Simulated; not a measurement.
# SiCaO4Li2, r2SCAN: a self-consistent calculation at fixed positions

Program: an electronic-structure code (development build), plane waves with its own PAW datasets. The cell is strained, with displaced atoms. It was generated, and needn't be a real material.

## Input

Lengths are in Å, energies in eV and positions fractional. Keys for the starting density, mixing and convergence are left out.

```yaml
crystal:
  lattice:
    - [-2.385755, 2.622482, 3.223745]
    - [2.578131, -2.482054, 3.264167]
    - [2.383039, 2.479338, -3.114472]
  atoms:
    - { symbol: Si, position: [0.027415, 0.04127, 0.042746] }
    - { symbol: Ca, position: [0.539914, 0.536924, 0.026927] }
    - { symbol: O, position: [0.303317, 0.391367, 0.412746] }
    - { symbol: O, position: [0.683821, 0.048346, 0.991235] }
    - { symbol: O, position: [0.930229, 0.97869, 0.653784] }
    - { symbol: O, position: [0.028374, 0.643881, 0.975098] }
    - { symbol: Li, position: [0.782843, 0.276133, 0.526964] }
    - { symbol: Li, position: [0.281891, 0.760602, 0.546592] }
kpoints:
  mp_grid: { grid: [5, 5, 5], shift: [0.5, 0.0, 0.5] }
magnetization:
  spin_polarized: false
scf:
  occupations: { method: gaussian, width: 0.2298 }
  lower_state_search: "off"
hamiltonian:
  pseudopotentials: { kind: paw }
  xc: r2scan
basis:
  ecutwfc: 500
```

## Result

- Free energy: -5156.1330 eV per cell, -644.5166 eV per atom (its zero depends on the PAW datasets)
- Energy extrapolated to zero smearing: -5156.1330 eV per cell
- Valence electrons: 44
- k-points at the start of the run: 63
- Spin: not polarised

Electrons near each atom are the smooth valence density's integral over a sphere (radii in Å: Si 1.40, Ca 1.40, O 0.95, Li 1.40). The spheres may overlap, only waves up to 11 Å⁻¹ are summed, and the values aren't ionic charges.

| Atom | Electrons |
|---|---|
| Si 1 | 7.53 |
| Ca 2 | 8.51 |
| O 3 | 5.91 |
| O 4 | 5.95 |
| O 5 | 5.96 |
| O 6 | 5.78 |
| Li 7 | 4.01 |
| Li 8 | 4.42 |

Long-wave Fourier components of the smooth valence density, as the integral over the cell of the density times exp(-iG·r), in electrons:

| h k l | d, Å | Re | Im |
|---|---|---|---|
| 1 0 0 | 4.092 | 1.22 | 2.64 |
| 0 1 0 | 4.053 | -2.36 | 1.16 |
| 0 1 -1 | 3.924 | 0.51 | -0.78 |
| 1 0 -1 | 3.826 | 0.81 | 2.03 |
| 1 -1 0 | 3.558 | 5.69 | 5.05 |
| 0 0 1 | 3.548 | 6.49 | 2.15 |
| 1 1 -1 | 3.237 | -0.12 | -1.84 |
| 1 -1 1 | 2.549 | -1.96 | -3.33 |
| 1 1 0 | 2.483 | 7.58 | 10.0 |
| 1 -1 -1 | 2.477 | -2.50 | -1.49 |
| 0 2 -1 | 2.410 | 5.77 | -13.9 |
| 2 0 -1 | 2.379 | 10.9 | -13.9 |
| 1 1 -2 | 2.309 | 6.74 | 12.1 |
| 1 0 1 | 2.182 | -5.25 | 9.75 |

This state isn't known to be the ground state.
